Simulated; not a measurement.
# FeAlF5N, PBE: a self-consistent calculation at fixed positions

Program: an electronic-structure code (development build), plane waves with its own PAW datasets. The cell is a crystal's, with a point defect. It was generated, and needn't be a real material.

## Input

Lengths are in Å, energies in eV and positions fractional. Keys for the starting density, mixing and convergence are left out.

```yaml
crystal:
  lattice:
    - [-0.009623, 0.00604, 3.698488]
    - [3.894646, -3.237835, 1.83393]
    - [3.913342, 3.2487, -1.854026]
  atoms:
    - { symbol: Fe, position: [0.023282, 0.001646, 0.007577] }
    - { symbol: Al, position: [0.96999, 0.489778, 0.51516] }
    - { symbol: F, position: [0.019268, 0.7322, 0.729577] }
    - { symbol: F, position: [0.012126, 0.257702, 0.295889] }
    - { symbol: F, position: [0.485358, 0.483936, 0.475095] }
    - { symbol: F, position: [0.699808, 0.803443, 0.209125] }
    - { symbol: F, position: [0.290919, 0.230687, 0.796862] }
    - { symbol: "N", position: [0.565121, 0.583202, 0.967659] }
kpoints:
  mp_grid: { grid: [6, 4, 4], shift: [0.5, 0.5, 0.0] }
magnetization:
  spin_polarized: true
scf:
  occupations: { method: gaussian, width: 0.0116 }
hamiltonian:
  pseudopotentials: { kind: paw }
  xc: pbe
total_charge: -1
basis:
  ecutwfc: 420
```

## Result

- Free energy: -9434.0920 eV per cell, -1179.2615 eV per atom (its zero depends on the PAW datasets)
- Energy extrapolated to zero smearing: -9434.0920 eV per cell
- Valence electrons: 60
- k-points at the start of the run: 48
- Spin: collinear
- Total spin moment of the cell: about 6.0 μB

Electrons near each atom are the smooth valence density's integral over a sphere (radii in Å: Fe 1.40, Al 1.40, F 0.96, N 1.02). The spheres may overlap, only waves up to 11 Å⁻¹ are summed, and the values aren't ionic charges. The spin moments are the program's own, from other spheres that don't overlap.

| Atom | Electrons | Spin moment, μB |
|---|---|---|
| Fe 1 | 15.14 | 2.99 |
| Al 2 | 4.48 | 0.00 |
| F 3 | 6.81 | 0.13 |
| F 4 | 6.80 | 0.07 |
| F 5 | 6.83 | 0.01 |
| F 6 | 6.76 | 0.15 |
| F 7 | 6.79 | 0.04 |
| N 8 | 4.45 | 1.61 |

Long-wave Fourier components of the smooth valence density, as its integral over the cell times exp(-iG·r), in electrons:

| h k l | d, Å | Re | Im |
|---|---|---|---|
| 0 0 1 | 4.999 | 11.2 | -0.50 |
| 0 1 0 | 4.985 | 4.03 | 0.91 |
| 0 1 1 | 3.904 | 16.1 | 1.03 |
| 1 0 -1 | 3.349 | 0.10 | -0.15 |
| 1 1 0 | 3.336 | 7.01 | -2.92 |
| 0 1 -1 | 3.246 | 16.6 | 4.74 |
| 1 0 0 | 3.218 | 11.4 | -1.94 |
| 1 1 -1 | 3.209 | 16.8 | -4.14 |
| 0 0 2 | 2.499 | 0.38 | 3.36 |
| 0 2 0 | 2.493 | -1.67 | -0.27 |
| 1 -1 -1 | 2.487 | -3.52 | -0.28 |
| 1 0 -2 | 2.486 | -7.52 | 1.89 |
| 1 1 1 | 2.479 | -4.73 | -3.95 |
| 1 2 0 | 2.472 | -6.12 | 0.37 |

This state isn't known to be the ground state.
